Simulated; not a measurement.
# W2Ir2O6, a composed functional: a self-consistent calculation at fixed positions

Program: an electronic-structure code (development build), plane waves with its own PAW datasets. The cell is a known structure type with other elements put in, at an estimated volume. It was generated, and needn't be a real material.

## Input

Lengths are in Å, energies in eV and positions fractional. Keys for the starting density, mixing and convergence are left out.

```yaml
crystal:
  lattice:
    - [2.96398013, 0.0, 0.0]
    - [1.48199007, -4.66926239, 0.0]
    - [0.0, 0.0, -6.89780604]
  atoms:
    - { symbol: W, position: [0.25019, 0.49962, 0.75] }
    - { symbol: W, position: [0.74981, 0.50038, 0.25] }
    - { symbol: Ir, position: [0.0, 0.0, 0.0] }
    - { symbol: Ir, position: [0.0, 0.0, 0.5] }
    - { symbol: O, position: [0.92539, 0.14922, 0.75] }
    - { symbol: O, position: [0.07461, 0.85078, 0.25] }
    - { symbol: O, position: [0.62679, 0.74642, 0.94954] }
    - { symbol: O, position: [0.37321, 0.25358, 0.44954] }
    - { symbol: O, position: [0.37321, 0.25358, 0.05046] }
    - { symbol: O, position: [0.62679, 0.74642, 0.55046] }
kpoints:
  mp_grid: { grid: [6, 4, 3], shift: [0.0, 0.5, 0.0] }
magnetization:
  spin_polarized: false
scf:
  occupations: { method: fermi_dirac }
  lower_state_search: "off"
hamiltonian:
  pseudopotentials: { kind: paw }
  xc: { exchange: { slater: 0.87, rpw86: 0.13 }, correlation: vwn5 }
basis:
  ecutwfc: 420
```

## Result

- Free energy: -47148.8217 eV per cell, -4714.8822 eV per atom (its zero depends on the PAW datasets)
- Energy extrapolated to zero smearing: -47148.6652 eV per cell
- Valence electrons: 98
- k-points at the start of the run: 24
- Spin: not polarised

Electrons near each atom are the smooth valence density's integral over a sphere (radii in Å: W 1.40, Ir 1.40, O 0.95). The spheres may overlap, only waves up to 11 Å⁻¹ are summed, and the values aren't ionic charges.

| Atom | Electrons |
|---|---|
| W 1 | 12.37 |
| W 2 | 12.37 |
| Ir 3 | 17.63 |
| Ir 4 | 17.63 |
| O 5 | 5.96 |
| O 6 | 5.96 |
| O 7 | 5.85 |
| O 8 | 5.85 |
| O 9 | 5.85 |
| O 10 | 5.85 |

Long-wave Fourier components of the smooth valence density, as its integral over the cell times exp(-iG·r), in electrons:

| h k l | d, Å | Re | Im |
|---|---|---|---|
| 0 1 0 | 4.669 | 11.6 | 0.00 |
| 0 1 1 | 3.867 | 1.84 | 0.00 |
| 0 1 -1 | 3.867 | -1.84 | 0.00 |
| 0 0 2 | 3.449 | 11.2 | 0.00 |
| 1 0 0 | 2.825 | 14.5 | 0.00 |
| 1 1 0 | 2.825 | 14.5 | 0.00 |
| 0 1 2 | 2.774 | 26.4 | 0.00 |
| 0 1 -2 | 2.774 | 26.4 | 0.00 |
| 1 0 1 | 2.614 | 5.18 | 0.00 |
| 1 0 -1 | 2.614 | -5.18 | 0.00 |
| 1 1 1 | 2.614 | -5.18 | 0.00 |
| 1 1 -1 | 2.614 | 5.18 | 0.00 |
| 0 2 0 | 2.335 | 8.73 | 0.00 |
| 0 2 1 | 2.211 | 6.56 | 0.00 |

This state isn't known to be the ground state.
